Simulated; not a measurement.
# NaF, Hartree-Fock: a self-consistent calculation at fixed positions

Program: an electronic-structure code (development build), plane waves with its own PAW datasets. The cell matches entry 1011141 of the Crystallography Open Database, at 1.009 times its volume per atom.

## Input

Lengths are in Å, energies in eV and positions fractional. Keys for the starting density, mixing and convergence are left out.

```yaml
crystal:
  lattice:
    - [0.0, 2.313616, 2.313616]
    - [2.313616, 0.0, 2.313616]
    - [2.313616, 2.313616, 0.0]
  atoms:
    - { symbol: Na, position: [0.0, 0.0, 0.0] }
    - { symbol: F, position: [0.5, 0.5, 0.5] }
kpoints:
  mp_grid: { grid: [4, 4, 4], shift: [0, 0, 0] }
magnetization:
  spin_polarized: false
scf:
  occupations: { method: fermi_dirac, width: 0.0893 }
hamiltonian:
  pseudopotentials: { kind: paw }
  xc: hf
basis:
  ecutwfc: 420
```

## Result

The hybrid ran on the mesh above. Its free energy and density were then corrected to a 7×7×7 mesh, by adding the change that a PBE run showed between the two meshes.

- Free energy: -2279.6833 eV per cell, -1139.8416 eV per atom (its zero depends on the PAW datasets)
- Valence electrons: 16
- k-points at the start of the run: 8
- Spin: not polarised

Electrons near each atom are the smooth valence density's integral over a sphere (radii in Å: Na 1.40, F 0.96). The spheres may overlap, only waves up to 11 Å⁻¹ are summed, and the values aren't ionic charges.

| Atom | Electrons |
|---|---|
| Na 1 | 8.40 |
| F 2 | 6.84 |

Long-wave Fourier components of the smooth valence density, as its integral over the cell times exp(-iG·r), in electrons:

| h k l | d, Å | Re | Im |
|---|---|---|---|
| 0 0 1 | 2.671 | 1.10 | 0.00 |
| 0 1 0 | 2.671 | 1.10 | 0.00 |
| 1 0 0 | 2.671 | 1.10 | 0.00 |
| 1 1 1 | 2.671 | 1.10 | 0.00 |
| 0 1 1 | 2.314 | 10.6 | 0.00 |
| 1 0 1 | 2.314 | 10.6 | 0.00 |
| 1 1 0 | 2.314 | 10.6 | 0.00 |
| 1 2 1 | 1.636 | 7.52 | 0.00 |
| 2 1 1 | 1.636 | 7.52 | 0.00 |
| 0 1 -1 | 1.636 | 7.52 | 0.00 |
| 1 0 -1 | 1.636 | 7.52 | 0.00 |
| 1 1 2 | 1.636 | 7.52 | 0.00 |
| 1 -1 0 | 1.636 | 7.52 | 0.00 |
| 0 1 2 | 1.395 | 1.34 | 0.00 |

This state isn't known to be the ground state.
